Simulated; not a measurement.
# S8Mg2Sc4, r2SCAN: a self-consistent calculation at fixed positions

Program: an electronic-structure code (development build), plane waves with its own PAW datasets. The cell matches entry 1536490 of the Crystallography Open Database, at 0.962 times its volume per atom.

## Input

Lengths are in Å, energies in eV and positions fractional. Keys for the starting density, mixing and convergence are left out.

```yaml
crystal:
  lattice:
    - [0.0, 5.24449627, 5.24449627]
    - [5.24449627, 0.0, 5.24449627]
    - [5.24449627, 5.24449627, 0.0]
  atoms:
    - { symbol: S, position: [0.383, 0.383, 0.383] }
    - { symbol: S, position: [0.399, 0.867, 0.867] }
    - { symbol: S, position: [0.383, 0.383, 0.851] }
    - { symbol: S, position: [0.867, 0.399, 0.867] }
    - { symbol: S, position: [0.851, 0.383, 0.383] }
    - { symbol: S, position: [0.867, 0.867, 0.867] }
    - { symbol: S, position: [0.383, 0.851, 0.383] }
    - { symbol: S, position: [0.867, 0.867, 0.399] }
    - { symbol: Mg, position: [0.0, 0.0, 0.0] }
    - { symbol: Mg, position: [0.25, 0.25, 0.25] }
    - { symbol: Sc, position: [0.625, 0.625, 0.625] }
    - { symbol: Sc, position: [0.125, 0.625, 0.625] }
    - { symbol: Sc, position: [0.625, 0.625, 0.125] }
    - { symbol: Sc, position: [0.625, 0.125, 0.625] }
kpoints:
  mp_grid: { grid: [3, 3, 3], shift: [0.0, 0.0, 0.0] }
magnetization:
  spin_polarized: false
scf:
  occupations: { method: fermi_dirac }
  lower_state_search: "off"
hamiltonian:
  pseudopotentials: { kind: paw }
  xc: r2scan
basis:
  ecutwfc: 500
```

## Result

- Free energy: -19690.4422 eV per cell, -1406.4602 eV per atom (its zero depends on the PAW datasets)
- Energy extrapolated to zero smearing: -19690.4422 eV per cell
- Valence electrons: 112
- k-points at the start of the run: 4
- Spin: not polarised

Electrons near each atom are the smooth valence density's integral over a sphere (radii in Å: S 1.32, Mg 1.40, Sc 1.40). The spheres may overlap, only waves up to 11 Å⁻¹ are summed, and the values aren't ionic charges.

| Atom | Electrons |
|---|---|
| S 1 | 5.51 |
| S 2 | 5.51 |
| S 3 | 5.51 |
| S 4 | 5.51 |
| S 5 | 5.51 |
| S 6 | 5.51 |
| S 7 | 5.51 |
| S 8 | 5.51 |
| Mg 9 | 9.09 |
| Mg 10 | 9.09 |
| Sc 11 | 9.61 |
| Sc 12 | 9.61 |
| Sc 13 | 9.61 |
| Sc 14 | 9.61 |

Long-wave Fourier components of the smooth valence density, as its integral over the cell times exp(-iG·r), in electrons:

| h k l | d, Å | Re | Im |
|---|---|---|---|
| 0 0 1 | 6.056 | -6.32 | 6.32 |
| 0 1 0 | 6.056 | -6.32 | 6.32 |
| 1 0 0 | 6.056 | -6.32 | 6.32 |
| 1 1 1 | 6.056 | -6.32 | -6.32 |
| 0 1 -1 | 3.708 | 15.5 | 0.00 |
| 1 0 -1 | 3.708 | 15.5 | 0.00 |
| 1 1 2 | 3.708 | 15.5 | 0.00 |
| 1 -1 0 | 3.708 | 15.5 | 0.00 |
| 1 2 1 | 3.708 | 15.5 | 0.00 |
| 2 1 1 | 3.708 | 15.5 | 0.00 |
| 1 1 -1 | 3.163 | 16.0 | -16.0 |
| 1 2 0 | 3.163 | 16.0 | 16.0 |
| 2 1 0 | 3.163 | 16.0 | 16.0 |
| 2 2 1 | 3.163 | 16.0 | -16.0 |

This state isn't known to be the ground state.
